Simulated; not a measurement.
# Zn11AgP8, a composed functional: a self-consistent calculation at fixed positions

Program: an electronic-structure code (development build), plane waves with its own PAW datasets. The cell is a crystal's, with a point defect. It was generated, and needn't be a real material.

## Input

Lengths are in Å, energies in eV and positions fractional. Keys for the starting density, mixing and convergence are left out.

```yaml
crystal:
  lattice:
    - [5.803047, -0.000869, -5.669629]
    - [-0.022783, 5.755815, -0.021914]
    - [5.833153, -0.044697, 5.699735]
  atoms:
    - { symbol: Zn, position: [0.24545, 0.508875, 0.764847] }
    - { symbol: Zn, position: [0.73623, 0.498007, 0.260144] }
    - { symbol: Zn, position: [0.009678, 0.512358, 0.019741] }
    - { symbol: Zn, position: [0.487764, 0.539333, 0.501021] }
    - { symbol: Zn, position: [0.989458, 0.980407, 0.491715] }
    - { symbol: Zn, position: [0.504647, 0.038116, 0.997841] }
    - { symbol: Zn, position: [0.272658, 0.986068, 0.75285] }
    - { symbol: Ag, position: [0.749819, 0.994507, 0.236854] }
    - { symbol: Zn, position: [0.243668, 0.012391, 0.249035] }
    - { symbol: Zn, position: [0.725064, 0.014408, 0.765112] }
    - { symbol: Zn, position: [0.257739, 0.495863, 0.248133] }
    - { symbol: Zn, position: [0.741137, 0.485497, 0.747925] }
    - { symbol: P, position: [0.025553, 0.250875, 0.254791] }
    - { symbol: P, position: [0.473454, 0.268291, 0.744399] }
    - { symbol: P, position: [0.265835, 0.722236, 0.999058] }
    - { symbol: P, position: [0.752428, 0.774224, 0.499889] }
    - { symbol: P, position: [0.245077, 0.756163, 0.523338] }
    - { symbol: P, position: [0.732992, 0.743578, 0.018022] }
    - { symbol: P, position: [0.001533, 0.255678, 0.751552] }
    - { symbol: P, position: [0.500943, 0.268037, 0.230957] }
kpoints:
  mp_grid: { grid: [3, 3, 3], shift: [0.5, 0.0, 0.0] }
magnetization:
  spin_polarized: false
scf:
  occupations: { method: fermi_dirac }
  lower_state_search: "off"
hamiltonian:
  pseudopotentials: { kind: paw }
  xc: { exchange: r2scan, correlation: pbe }
basis:
  ecutwfc: 500
```

## Result

- Free energy: -50252.6291 eV per cell, -2512.6315 eV per atom (its zero depends on the PAW datasets)
- Energy extrapolated to zero smearing: -50252.5425 eV per cell
- Valence electrons: 191
- k-points at the start of the run: 14
- Spin: not polarised

Electrons near each atom are the smooth valence density's integral over a sphere (radii in Å: Zn 1.40, Ag 1.40, P 1.39). The spheres may overlap, only waves up to 11 Å⁻¹ are summed, and the values aren't ionic charges.

| Atom | Electrons |
|---|---|
| Zn 1 | 11.52 |
| Zn 2 | 11.26 |
| Zn 3 | 11.21 |
| Zn 4 | 11.21 |
| Zn 5 | 11.32 |
| Zn 6 | 11.36 |
| Zn 7 | 11.40 |
| Ag 8 | 18.23 |
| Zn 9 | 11.24 |
| Zn 10 | 11.17 |
| Zn 11 | 11.38 |
| Zn 12 | 11.13 |
| P 13 | 4.69 |
| P 14 | 4.74 |
| P 15 | 4.68 |
| P 16 | 4.67 |
| P 17 | 4.70 |
| P 18 | 4.69 |
| P 19 | 4.47 |
| P 20 | 4.73 |

Long-wave Fourier components of the smooth valence density, as its integral over the cell times exp(-iG·r), in electrons:

| h k l | d, Å | Re | Im |
|---|---|---|---|
| 0 0 1 | 8.153 | 3.35 | -8.12 |
| 1 0 0 | 8.111 | -5.40 | 4.55 |
| 1 0 1 | 5.818 | 5.60 | -4.34 |
| 0 1 0 | 5.756 | 4.91 | 1.07 |
| 1 0 -1 | 5.684 | -8.63 | 4.26 |
| 0 1 -1 | 4.726 | 0.62 | -0.48 |
| 1 -1 0 | 4.694 | -1.22 | 7.59 |
| 1 1 0 | 4.694 | 0.46 | 10.5 |
| 0 1 1 | 4.678 | 0.18 | -10.5 |
| 1 -1 1 | 4.108 | -32.1 | -9.60 |
| 0 0 2 | 4.077 | -43.3 | -1.31 |
| 1 1 1 | 4.076 | -31.7 | 8.53 |
| 1 1 -1 | 4.060 | -42.8 | 5.47 |
| 2 0 0 | 4.055 | -42.7 | -2.60 |

This state isn't known to be the ground state.
